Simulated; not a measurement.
# Na3PbN, r2SCAN: a self-consistent calculation at fixed positions

Program: an electronic-structure code (development build), plane waves with its own PAW datasets. The cell is a known structure type with other elements put in, then strained and with its atoms displaced. It was generated, and needn't be a real material.

## Input

Lengths are in Å, energies in eV and positions fractional. Keys for the starting density, mixing and convergence are left out.

```yaml
crystal:
  lattice:
    - [4.637416, 0.030725, -0.046705]
    - [0.030725, 4.626544, 0.091031]
    - [-0.046705, 0.091031, 4.50095]
  atoms:
    - { symbol: Na, position: [0.477366, 0.010076, 0.010281] }
    - { symbol: Na, position: [0.984844, 0.507366, 0.999668] }
    - { symbol: Na, position: [0.978563, 0.991202, 0.506314] }
    - { symbol: Pb, position: [0.513785, 0.501187, 0.511956] }
    - { symbol: "N", position: [0.979131, 0.984385, 0.98146] }
kpoints:
  mp_grid: { grid: [4, 4, 4], shift: [0.0, 0.0, 0.0] }
magnetization:
  spin_polarized: false
scf:
  occupations: { method: fermi_dirac }
  lower_state_search: "off"
hamiltonian:
  pseudopotentials: { kind: paw }
  xc: r2scan
basis:
  ecutwfc: 500
```

## Result

- Free energy: -16769.6564 eV per cell, -3353.9313 eV per atom (its zero depends on the PAW datasets)
- Energy extrapolated to zero smearing: -16769.6025 eV per cell
- Valence electrons: 46
- k-points at the start of the run: 36
- Spin: not polarised

Electrons near each atom are the smooth valence density's integral over a sphere (radii in Å: Na 1.40, Pb 1.40, N 1.02). The spheres may overlap, only waves up to 11 Å⁻¹ are summed, and the values aren't ionic charges.

| Atom | Electrons |
|---|---|
| Na 1 | 8.49 |
| Na 2 | 8.52 |
| Na 3 | 8.57 |
| Pb 4 | 12.01 |
| N 5 | 4.56 |

Long-wave Fourier components of the smooth valence density, as its integral over the cell times exp(-iG·r), in electrons:

| h k l | d, Å | Re | Im |
|---|---|---|---|
| 1 0 0 | 4.636 | 1.73 | 2.18 |
| 0 1 0 | 4.623 | 1.73 | 0.82 |
| 0 0 1 | 4.498 | 1.83 | 1.13 |
| 1 1 0 | 3.297 | 4.82 | 0.51 |
| 0 1 1 | 3.290 | 4.85 | -0.55 |
| 1 0 -1 | 3.262 | 5.15 | -2.01 |
| 1 -1 0 | 3.251 | 5.10 | -2.34 |
| 1 0 1 | 3.195 | 4.59 | -0.89 |
| 0 1 -1 | 3.161 | 4.72 | 0.16 |
| 1 -1 -1 | 2.690 | -22.2 | -3.55 |
| 1 1 1 | 2.677 | -22.5 | 0.77 |
| 1 1 -1 | 2.642 | -22.1 | -2.17 |
| 1 -1 1 | 2.583 | -21.9 | -0.62 |
| 2 0 0 | 2.318 | 24.8 | 4.04 |

This state isn't known to be the ground state.
